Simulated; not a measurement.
# Ge2Hf2O8, r2SCAN: a self-consistent calculation at fixed positions

Program: an electronic-structure code (development build), plane waves with its own PAW datasets. The cell is strained, with displaced atoms. It was generated, and needn't be a real material.

## Input

Lengths are in Å, energies in eV and positions fractional. Keys for the starting density, mixing and convergence are left out.

```yaml
crystal:
  lattice:
    - [0.012862, 4.974467, 0.145866]
    - [4.737538, 0.012862, 0.134871]
    - [2.229608, 2.336203, -5.205002]
  atoms:
    - { symbol: Ge, position: [0.005989, 0.009929, 0.994701] }
    - { symbol: Ge, position: [0.747975, 0.2406, 0.493552] }
    - { symbol: Hf, position: [0.510678, 0.494823, 0.992338] }
    - { symbol: Hf, position: [0.25587, 0.748193, 0.535564] }
    - { symbol: O, position: [0.269028, 0.365743, 0.819063] }
    - { symbol: O, position: [0.074008, 0.157729, 0.357206] }
    - { symbol: O, position: [0.910358, 0.812095, 0.844969] }
    - { symbol: O, position: [0.575303, 0.501222, 0.33271] }
    - { symbol: O, position: [0.478183, 0.89994, 0.67038] }
    - { symbol: O, position: [0.667301, 0.120867, 0.163566] }
    - { symbol: O, position: [0.86061, 0.427279, 0.644921] }
    - { symbol: O, position: [0.208408, 0.730894, 0.152748] }
kpoints:
  mp_grid: { grid: [4, 4, 4], shift: [0.5, 0.0, 0.5] }
magnetization:
  spin_polarized: false
scf:
  occupations: { method: fermi_dirac }
  lower_state_search: "off"
hamiltonian:
  pseudopotentials: { kind: paw }
  xc: r2scan
basis:
  ecutwfc: 500
```

## Result

- Free energy: -44631.5224 eV per cell, -3719.2935 eV per atom (its zero depends on the PAW datasets)
- Energy extrapolated to zero smearing: -44631.5224 eV per cell
- Valence electrons: 128
- k-points at the start of the run: 32
- Spin: not polarised

Electrons near each atom are the smooth valence density's integral over a sphere (radii in Å: Ge 1.40, Hf 1.40, O 0.95). The spheres may overlap, only waves up to 11 Å⁻¹ are summed, and the values aren't ionic charges.

| Atom | Electrons |
|---|---|
| Ge 1 | 14.43 |
| Ge 2 | 15.39 |
| Hf 3 | 24.16 |
| Hf 4 | 24.31 |
| O 5 | 5.88 |
| O 6 | 5.90 |
| O 7 | 5.93 |
| O 8 | 5.87 |
| O 9 | 5.95 |
| O 10 | 5.83 |
| O 11 | 5.89 |
| O 12 | 5.78 |

Long-wave Fourier components of the smooth valence density, as the integral over the cell of the density times exp(-iG·r), in electrons:

| h k l | d, Å | Re | Im |
|---|---|---|---|
| 0 0 1 | 5.332 | -0.31 | 6.25 |
| 1 0 0 | 4.608 | -9.88 | -8.35 |
| 0 1 0 | 4.417 | -10.5 | 7.27 |
| 1 0 1 | 4.406 | -2.42 | 9.00 |
| 0 1 1 | 4.239 | -15.5 | -8.11 |
| 1 1 1 | 3.431 | 1.07 | 3.00 |
| 1 -1 0 | 3.422 | -1.80 | 1.01 |
| 1 1 0 | 2.998 | 55.2 | -1.57 |
| 1 0 -1 | 2.974 | -9.79 | 3.90 |
| 0 1 -1 | 2.921 | 1.59 | -2.01 |
| 1 -1 -1 | 2.880 | 50.5 | -1.22 |
| 1 -1 1 | 2.879 | 50.3 | -4.86 |
| 1 0 2 | 2.814 | -10.3 | -0.01 |
| 1 1 2 | 2.785 | 47.3 | -7.04 |

This state isn't known to be the ground state.
